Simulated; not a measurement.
# Cs2O6Co, r2SCAN: a self-consistent calculation at fixed positions

Program: an electronic-structure code (development build), plane waves with its own PAW datasets. The cell is a known structure type with other elements put in, at an estimated volume. It was generated, and needn't be a real material.

## Input

Lengths are in Å, energies in eV and positions fractional. Keys for the starting density, mixing and convergence are left out.

```yaml
crystal:
  lattice:
    - [0.0, 4.30305901, 4.30305901]
    - [4.30305901, 0.0, 4.30305901]
    - [4.30305901, 4.30305901, 0.0]
  atoms:
    - { symbol: Cs, position: [0.25, 0.25, 0.25] }
    - { symbol: Cs, position: [0.75, 0.75, 0.75] }
    - { symbol: O, position: [0.805, 0.195, 0.195] }
    - { symbol: O, position: [0.195, 0.805, 0.195] }
    - { symbol: O, position: [0.195, 0.805, 0.805] }
    - { symbol: O, position: [0.805, 0.195, 0.805] }
    - { symbol: O, position: [0.195, 0.195, 0.805] }
    - { symbol: O, position: [0.805, 0.805, 0.195] }
    - { symbol: Co, position: [0.0, 0.0, 0.0] }
kpoints:
  mp_grid: { grid: [4, 4, 4], shift: [0.0, 0.0, 0.0] }
magnetization:
  spin_polarized: false
scf:
  occupations: { method: fermi_dirac }
  lower_state_search: "off"
hamiltonian:
  pseudopotentials: { kind: paw }
  xc: r2scan
basis:
  ecutwfc: 500
```

## Result

- Free energy: -19899.8331 eV per cell, -2211.0926 eV per atom (its zero depends on the PAW datasets)
- Energy extrapolated to zero smearing: -19899.4870 eV per cell
- Valence electrons: 71
- k-points at the start of the run: 8
- Spin: not polarised

Electrons near each atom are the smooth valence density's integral over a sphere (radii in Å: Cs 1.40, O 0.95, Co 1.39). The spheres may overlap, only waves up to 11 Å⁻¹ are summed, and the values aren't ionic charges.

| Atom | Electrons |
|---|---|
| Cs 1 | 6.72 |
| Cs 2 | 6.72 |
| O 3 | 5.54 |
| O 4 | 5.54 |
| O 5 | 5.54 |
| O 6 | 5.54 |
| O 7 | 5.54 |
| O 8 | 5.54 |
| Co 9 | 21.33 |

Long-wave Fourier components of the smooth valence density, as its integral over the cell times exp(-iG·r), in electrons:

| h k l | d, Å | Re | Im |
|---|---|---|---|
| 0 0 1 | 4.969 | 25.6 | 0.00 |
| 0 1 0 | 4.969 | 25.6 | 0.00 |
| 1 0 0 | 4.969 | 25.6 | 0.00 |
| 1 1 1 | 4.969 | 25.6 | 0.00 |
| 0 1 1 | 4.303 | 16.8 | 0.00 |
| 1 0 1 | 4.303 | 16.8 | 0.00 |
| 1 1 0 | 4.303 | 16.8 | 0.00 |
| 0 1 -1 | 3.043 | 13.7 | 0.00 |
| 1 0 -1 | 3.043 | 13.7 | 0.00 |
| 1 1 2 | 3.043 | 13.7 | 0.00 |
| 1 2 1 | 3.043 | 13.7 | 0.00 |
| 1 -1 0 | 3.043 | 13.7 | 0.00 |
| 2 1 1 | 3.043 | 13.7 | 0.00 |
| 0 1 2 | 2.595 | 9.91 | 0.00 |

This state isn't known to be the ground state.
